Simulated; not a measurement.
# ZrCaSi2P7, PBE: a self-consistent calculation at fixed positions

Program: an electronic-structure code (development build), plane waves with its own PAW datasets. The cell is a known structure type with other elements put in, at an estimated volume. It was generated, and needn't be a real material.

## Input

Lengths are in Å, energies in eV and positions fractional. Keys for the starting density, mixing and convergence are left out.

```yaml
crystal:
  lattice:
    - [3.972499, 5.020121, 0.0]
    - [3.972499, -5.020121, 0.0]
    - [1.100913, 0.0, -5.320783]
  atoms:
    - { symbol: Zr, position: [0.314, 0.686, 0.5] }
    - { symbol: Ca, position: [0.7063, 0.2937, 0.5] }
    - { symbol: Si, position: [0.2043, 0.2203, 0.0813] }
    - { symbol: Si, position: [0.7797, 0.7957, 0.9187] }
    - { symbol: P, position: [0.9387, 0.0613, 0.0] }
    - { symbol: P, position: [0.3734, 0.3734, 0.7804] }
    - { symbol: P, position: [0.6266, 0.6266, 0.2196] }
    - { symbol: P, position: [0.3434, 0.0336, 0.2595] }
    - { symbol: P, position: [0.9664, 0.6566, 0.7405] }
    - { symbol: P, position: [0.1179, 0.4101, 0.2897] }
    - { symbol: P, position: [0.5899, 0.8821, 0.7103] }
kpoints:
  mp_grid: { grid: [3, 3, 4], shift: [0.0, 0.0, 0.5] }
magnetization:
  spin_polarized: false
scf:
  occupations: { method: cold, width: 0.0566 }
  lower_state_search: "off"
hamiltonian:
  pseudopotentials: { kind: paw }
  xc: pbe
basis:
  ecutwfc: 420
```

## Result

- Free energy: -12550.5208 eV per cell, -1140.9564 eV per atom (its zero depends on the PAW datasets)
- Energy extrapolated to zero smearing: -12550.5204 eV per cell
- Valence electrons: 65
- k-points at the start of the run: 12
- Spin: not polarised

Electrons near each atom are the smooth valence density's integral over a sphere (radii in Å: Zr 1.40, Ca 1.40, Si 1.40, P 1.39). The spheres may overlap, only waves up to 11 Å⁻¹ are summed, and the values aren't ionic charges.

| Atom | Electrons |
|---|---|
| Zr 1 | 10.61 |
| Ca 2 | 8.68 |
| Si 3 | 5.69 |
| Si 4 | 5.69 |
| P 5 | 5.12 |
| P 6 | 4.89 |
| P 7 | 4.89 |
| P 8 | 4.85 |
| P 9 | 4.85 |
| P 10 | 4.94 |
| P 11 | 4.94 |

Long-wave Fourier components of the smooth valence density, as its integral over the cell times exp(-iG·r), in electrons:

| h k l | d, Å | Re | Im |
|---|---|---|---|
| 0 1 0 | 6.150 | -5.35 | 2.54 |
| 1 0 0 | 6.150 | -5.35 | -2.54 |
| 0 0 1 | 5.321 | -9.77 | 0.00 |
| 1 -1 0 | 5.020 | -2.68 | 5.64 |
| 0 1 1 | 4.386 | 3.54 | -1.95 |
| 1 0 1 | 4.386 | 3.54 | 1.95 |
| 1 1 0 | 3.890 | 4.29 | 0.00 |
| 0 1 -1 | 3.738 | 11.0 | -1.78 |
| 1 0 -1 | 3.738 | 11.0 | 1.78 |
| 1 -1 1 | 3.651 | 16.8 | -0.66 |
| 1 -1 -1 | 3.651 | 16.8 | -0.66 |
| 1 1 1 | 3.496 | -20.1 | 0.00 |
| 0 2 0 | 3.075 | -8.13 | -1.33 |
| 2 0 0 | 3.075 | -8.13 | 1.33 |

This state isn't known to be the ground state.
